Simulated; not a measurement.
# O6Mg2Si2, PBE: a self-consistent calculation at fixed positions

Program: an electronic-structure code (development build), plane waves with its own PAW datasets. The cell is a slab in vacuum. It was generated, and needn't be a real material.

## Input

Lengths are in Å, energies in eV and positions fractional. Keys for the starting density, mixing and convergence are left out.

```yaml
crystal:
  lattice:
    - [4.578624, 0.0, 0.0]
    - [-2.251472, 4.369842, 0.0]
    - [0.0, 0.0, 13.333002]
  atoms:
    - { symbol: O, position: [0.066493, 0.642198, 0.080858] }
    - { symbol: O, position: [0.915806, 0.454925, 0.257443] }
    - { symbol: O, position: [0.441139, 0.508251, 0.193272] }
    - { symbol: O, position: [0.122896, 0.251159, 0.043016] }
    - { symbol: O, position: [0.641333, 0.136571, 0.150239] }
    - { symbol: O, position: [0.06708, 0.044862, 0.211099] }
    - { symbol: Mg, position: [0.360308, 0.049537, 0.016471] }
    - { symbol: Mg, position: [0.788463, 0.832126, 0.096445] }
    - { symbol: Si, position: [0.496484, 0.246545, 0.255782] }
    - { symbol: Si, position: [0.042662, 0.351542, 0.164707] }
kpoints:
  mp_grid: { grid: [5, 4, 1], shift: [0.0, 0.0, 0.0] }
magnetization:
  spin_polarized: false
scf:
  occupations: { method: fermi_dirac }
  lower_state_search: "off"
hamiltonian:
  pseudopotentials: { kind: paw }
  xc: pbe
basis:
  ecutwfc: 420
```

## Result

- Free energy: -8524.2275 eV per cell, -852.4227 eV per atom (its zero depends on the PAW datasets)
- Energy extrapolated to zero smearing: -8524.1877 eV per cell
- Valence electrons: 64
- k-points at the start of the run: 11
- Spin: not polarised

Electrons near each atom are the smooth valence density's integral over a sphere (radii in Å: O 0.95, Mg 1.40, Si 1.40). The spheres may overlap, only waves up to 11 Å⁻¹ are summed, and the values aren't ionic charges.

| Atom | Electrons |
|---|---|
| O 1 | 5.78 |
| O 2 | 5.97 |
| O 3 | 6.01 |
| O 4 | 5.80 |
| O 5 | 6.01 |
| O 6 | 5.88 |
| Mg 7 | 9.63 |
| Mg 8 | 10.05 |
| Si 9 | 5.68 |
| Si 10 | 8.66 |

Long-wave Fourier components of the smooth valence density, as its integral over the cell times exp(-iG·r), in electrons:

| h k l | d, Å | Re | Im |
|---|---|---|---|
| 0 0 1 | 13.333 | 37.0 | -40.2 |
| 0 0 2 | 6.667 | -1.35 | -32.1 |
| 0 0 3 | 4.444 | -4.75 | -7.70 |
| 0 1 0 | 4.370 | 5.21 | -6.77 |
| 0 1 1 | 4.152 | 4.41 | 0.18 |
| 0 1 -1 | 4.152 | 13.4 | -3.23 |
| 1 0 0 | 4.070 | 6.98 | -2.05 |
| 1 -1 0 | 4.041 | 2.79 | -3.48 |
| 1 0 1 | 3.893 | 6.05 | -9.87 |
| 1 0 -1 | 3.893 | -0.74 | 1.27 |
| 1 -1 1 | 3.868 | 2.74 | -4.82 |
| 1 -1 -1 | 3.868 | 2.48 | 0.01 |
| 0 1 2 | 3.655 | 12.0 | -1.05 |
| 0 1 -2 | 3.655 | 8.91 | 7.66 |

This state isn't known to be the ground state.
